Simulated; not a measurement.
# Ag2F8Au2, a composed functional: a self-consistent calculation at fixed positions

Program: an electronic-structure code (development build), plane waves with its own PAW datasets. The cell is a known structure type with other elements put in, at an estimated volume, with no exact symmetry. It was generated, and needn't be a real material.

## Input

Lengths are in Å, energies in eV and positions fractional. Keys for the starting density, mixing and convergence are left out.

```yaml
crystal:
  lattice:
    - [-0.02334069, 5.4931172, -0.01202963]
    - [5.66329363, -0.02334069, -0.16311211]
    - [2.97230999, 2.74612268, -5.37763793]
  atoms:
    - { symbol: Ag, position: [0.251078, 0.23195, 0.527806] }
    - { symbol: Ag, position: [0.760482, 0.735853, 0.504065] }
    - { symbol: F, position: [0.524571, 0.010672, 0.278446] }
    - { symbol: F, position: [0.030983, 0.215478, 0.23839] }
    - { symbol: F, position: [0.220157, 0.712537, 0.2228] }
    - { symbol: F, position: [0.679649, 0.537325, 0.248361] }
    - { symbol: F, position: [0.929029, 0.801094, 0.759932] }
    - { symbol: F, position: [0.428609, 0.950576, 0.76908] }
    - { symbol: F, position: [0.286816, 0.442602, 0.738403] }
    - { symbol: F, position: [0.784594, 0.310606, 0.759201] }
    - { symbol: Au, position: [0.491574, 0.008582, 0.989335] }
    - { symbol: Au, position: [0.020889, 0.503224, 0.968048] }
kpoints:
  mp_grid: { grid: [4, 4, 4], shift: [0.0, 0.0, 0.0] }
magnetization:
  spin_polarized: false
scf:
  occupations: { method: tetrahedron }
  lower_state_search: "off"
hamiltonian:
  pseudopotentials: { kind: paw }
  xc:
    exchange: { pbe: { weight: 1.0, kappa: 0.616, mu: 0.2674 } }
    correlation: { pbe: { weight: 1.0, beta: 0.0857 } }
basis:
  ecutwfc: 420
```

## Result

- Free energy: -48100.2802 eV per cell, -4008.3567 eV per atom (its zero depends on the PAW datasets)
- Valence electrons: 132
- k-points at the start of the run: 36
- Spin: not polarised

Electrons near each atom are the smooth valence density's integral over a sphere (radii in Å: Ag 1.40, F 0.96, Au 1.40). The spheres may overlap, only waves up to 11 Å⁻¹ are summed, and the values aren't ionic charges.

| Atom | Electrons |
|---|---|
| Ag 1 | 17.86 |
| Ag 2 | 17.82 |
| F 3 | 6.66 |
| F 4 | 6.77 |
| F 5 | 6.83 |
| F 6 | 6.63 |
| F 7 | 6.76 |
| F 8 | 6.79 |
| F 9 | 6.79 |
| F 10 | 6.79 |
| Au 11 | 18.91 |
| Au 12 | 18.63 |

Long-wave Fourier components of the smooth valence density, as the integral over the cell of the density times exp(-iG·r), in electrons:

| h k l | d, Å | Re | Im |
|---|---|---|---|
| 0 0 1 | 5.283 | 0.27 | 7.46 |
| 0 1 1 | 5.111 | 3.20 | -1.69 |
| 1 0 1 | 4.883 | 2.43 | -0.06 |
| 0 1 0 | 4.871 | 0.15 | 0.39 |
| 1 0 0 | 4.864 | -0.86 | -3.52 |
| 1 -1 0 | 3.958 | -8.63 | -3.53 |
| 1 1 1 | 3.924 | -9.07 | -5.58 |
| 1 -1 -1 | 3.225 | -53.5 | 2.57 |
| 1 1 2 | 3.217 | -49.5 | -1.55 |
| 1 -1 1 | 3.113 | -47.0 | 3.79 |
| 1 1 0 | 3.087 | -49.2 | -3.33 |
| 0 1 2 | 3.070 | -1.72 | 0.70 |
| 1 0 2 | 2.971 | -5.27 | -1.25 |
| 1 0 -1 | 2.959 | -1.28 | -5.54 |

This state isn't known to be the ground state.
